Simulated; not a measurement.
# Nb2Co4S8K2, r2SCAN: a self-consistent calculation at fixed positions

Program: an electronic-structure code (development build), plane waves with its own PAW datasets. The cell is a known structure type with other elements put in, at an estimated volume. It was generated, and needn't be a real material.

## Input

Lengths are in Å, energies in eV and positions fractional. Keys for the starting density, mixing and convergence are left out.

```yaml
crystal:
  lattice:
    - [-7.220991, 0.0, 0.0]
    - [0.0, 0.0, 5.348917]
    - [0.0, 8.874404, 2.674459]
  atoms:
    - { symbol: Nb, position: [0.75, 0.38882, 0.22198] }
    - { symbol: Nb, position: [0.25, 0.6108, 0.77802] }
    - { symbol: Co, position: [0.0, 0.47897, 0.0] }
    - { symbol: Co, position: [0.5, 0.47897, 0.0] }
    - { symbol: S, position: [0.75, 0.74251, 0.00736] }
    - { symbol: S, position: [0.25, 0.74987, 0.99264] }
    - { symbol: K, position: [0.75, 0.92936, 0.63428] }
    - { symbol: K, position: [0.25, 0.56364, 0.36572] }
    - { symbol: S, position: [0.75, 0.53668, 0.42704] }
    - { symbol: S, position: [0.25, 0.96372, 0.57296] }
    - { symbol: Co, position: [0.75, 0.89225, 0.2155] }
    - { symbol: Co, position: [0.25, 0.10775, 0.7845] }
    - { symbol: S, position: [0.00761, 0.14145, 0.21846] }
    - { symbol: S, position: [0.99239, 0.35991, 0.78154] }
    - { symbol: S, position: [0.49239, 0.14145, 0.21846] }
    - { symbol: S, position: [0.50761, 0.35991, 0.78154] }
kpoints:
  mp_grid: { grid: [3, 4, 2], shift: [0.0, 0.5, 0.0] }
magnetization:
  spin_polarized: false
scf:
  occupations: { method: fermi_dirac, width: 0.1342 }
  lower_state_search: "off"
hamiltonian:
  pseudopotentials: { kind: paw }
  xc: r2scan
basis:
  ecutwfc: 500
```

## Result

- Free energy: -39997.1257 eV per cell, -2499.8204 eV per atom (its zero depends on the PAW datasets)
- Energy extrapolated to zero smearing: -39996.7045 eV per cell
- Valence electrons: 160
- k-points at the start of the run: 8
- Spin: not polarised

Electrons near each atom are the smooth valence density's integral over a sphere (radii in Å: Nb 1.40, Co 1.39, S 1.32, K 1.40). The spheres may overlap, only waves up to 11 Å⁻¹ are summed, and the values aren't ionic charges.

| Atom | Electrons |
|---|---|
| Nb 1 | 11.91 |
| Nb 2 | 11.91 |
| Co 3 | 16.90 |
| Co 4 | 16.90 |
| S 5 | 5.55 |
| S 6 | 5.55 |
| K 7 | 7.81 |
| K 8 | 7.81 |
| S 9 | 5.46 |
| S 10 | 5.46 |
| Co 11 | 16.90 |
| Co 12 | 16.90 |
| S 13 | 5.50 |
| S 14 | 5.50 |
| S 15 | 5.50 |
| S 16 | 5.50 |

Long-wave Fourier components of the smooth valence density, as its integral over the cell times exp(-iG·r), in electrons:

| h k l | d, Å | Re | Im |
|---|---|---|---|
| 0 0 1 | 8.874 | 38.3 | 0.00 |
| 1 0 1 | 5.601 | 43.7 | 0.00 |
| 1 0 -1 | 5.601 | -43.7 | 0.00 |
| 0 1 0 | 5.121 | -22.2 | -1.26 |
| 0 1 1 | 5.121 | -22.2 | -1.26 |
| 0 0 2 | 4.437 | -18.3 | 0.00 |
| 1 1 1 | 4.177 | 6.70 | -3.15 |
| 1 -1 -1 | 4.177 | -6.70 | -3.15 |
| 1 1 0 | 4.177 | -6.70 | 3.15 |
| 1 -1 0 | 4.177 | 6.70 | 3.15 |
| 0 1 -1 | 3.968 | -31.8 | -5.78 |
| 0 1 2 | 3.968 | -31.8 | -5.78 |
| 1 0 2 | 3.780 | 24.0 | 0.00 |
| 1 0 -2 | 3.780 | -24.0 | 0.00 |

This state isn't known to be the ground state.
